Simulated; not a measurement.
# SmSi2Ru2, PBE: a self-consistent calculation at fixed positions

Program: an electronic-structure code (development build), plane waves with its own PAW datasets. The cell is disordered. It was generated, and needn't be a real material.

## Input

Lengths are in Å, energies in eV and positions fractional. Keys for the starting density, mixing and convergence are left out.

```yaml
crystal:
  lattice:
    - [4.157307, -0.294801, -0.625396]
    - [0.985488, 4.738809, 0.73102]
    - [-0.491814, -0.332755, 4.386537]
  atoms:
    - { symbol: Sm, position: [0.012421, 0.065589, 0.368789] }
    - { symbol: Si, position: [0.255271, 0.540287, 0.457003] }
    - { symbol: Si, position: [0.630608, 0.661324, 0.18237] }
    - { symbol: Ru, position: [0.816299, 0.528903, 0.73521] }
    - { symbol: Ru, position: [0.391268, 0.25348, 0.942732] }
kpoints:
  mp_grid: { grid: [5, 4, 4], shift: [0.0, 0.0, 0.0] }
magnetization:
  spin_polarized: false
scf:
  occupations: { method: fermi_dirac }
  lower_state_search: "off"
hamiltonian:
  pseudopotentials: { kind: paw }
  xc: pbe
basis:
  ecutwfc: 420
```

## Result

- Free energy: -21268.7013 eV per cell, -4253.7403 eV per atom (its zero depends on the PAW datasets)
- Energy extrapolated to zero smearing: -21268.3450 eV per cell
- Valence electrons: 56
- k-points at the start of the run: 42
- Spin: not polarised

Electrons near each atom are the smooth valence density's integral over a sphere (radii in Å: Sm 1.40, Si 1.40, Ru 1.40). The spheres may overlap, only waves up to 11 Å⁻¹ are summed, and the values aren't ionic charges.

| Atom | Electrons |
|---|---|
| Sm 1 | 14.00 |
| Si 2 | 4.01 |
| Si 3 | 3.79 |
| Ru 4 | 15.46 |
| Ru 5 | 15.29 |

Long-wave Fourier components of the smooth valence density, as its integral over the cell times exp(-iG·r), in electrons:

| h k l | d, Å | Re | Im |
|---|---|---|---|
| 0 1 0 | 4.849 | -5.62 | -12.9 |
| 0 0 1 | 4.269 | 1.42 | 5.70 |
| 1 0 0 | 4.046 | 5.14 | 2.02 |
| 1 0 -1 | 3.411 | -7.75 | -0.05 |
| 0 1 1 | 3.346 | -3.94 | -23.2 |
| 1 1 0 | 3.320 | -3.97 | -4.83 |
| 0 1 -1 | 3.080 | -4.03 | 8.02 |
| 1 -1 0 | 2.930 | 12.7 | -12.4 |
| 1 1 -1 | 2.844 | -11.6 | 21.2 |
| 1 -1 -1 | 2.739 | -12.1 | -1.77 |
| 1 0 1 | 2.618 | -17.6 | -8.39 |
| 1 1 1 | 2.443 | -6.71 | -2.43 |
| 0 2 0 | 2.425 | 4.17 | -7.83 |
| 1 2 0 | 2.206 | 13.8 | 4.09 |

This state isn't known to be the ground state.
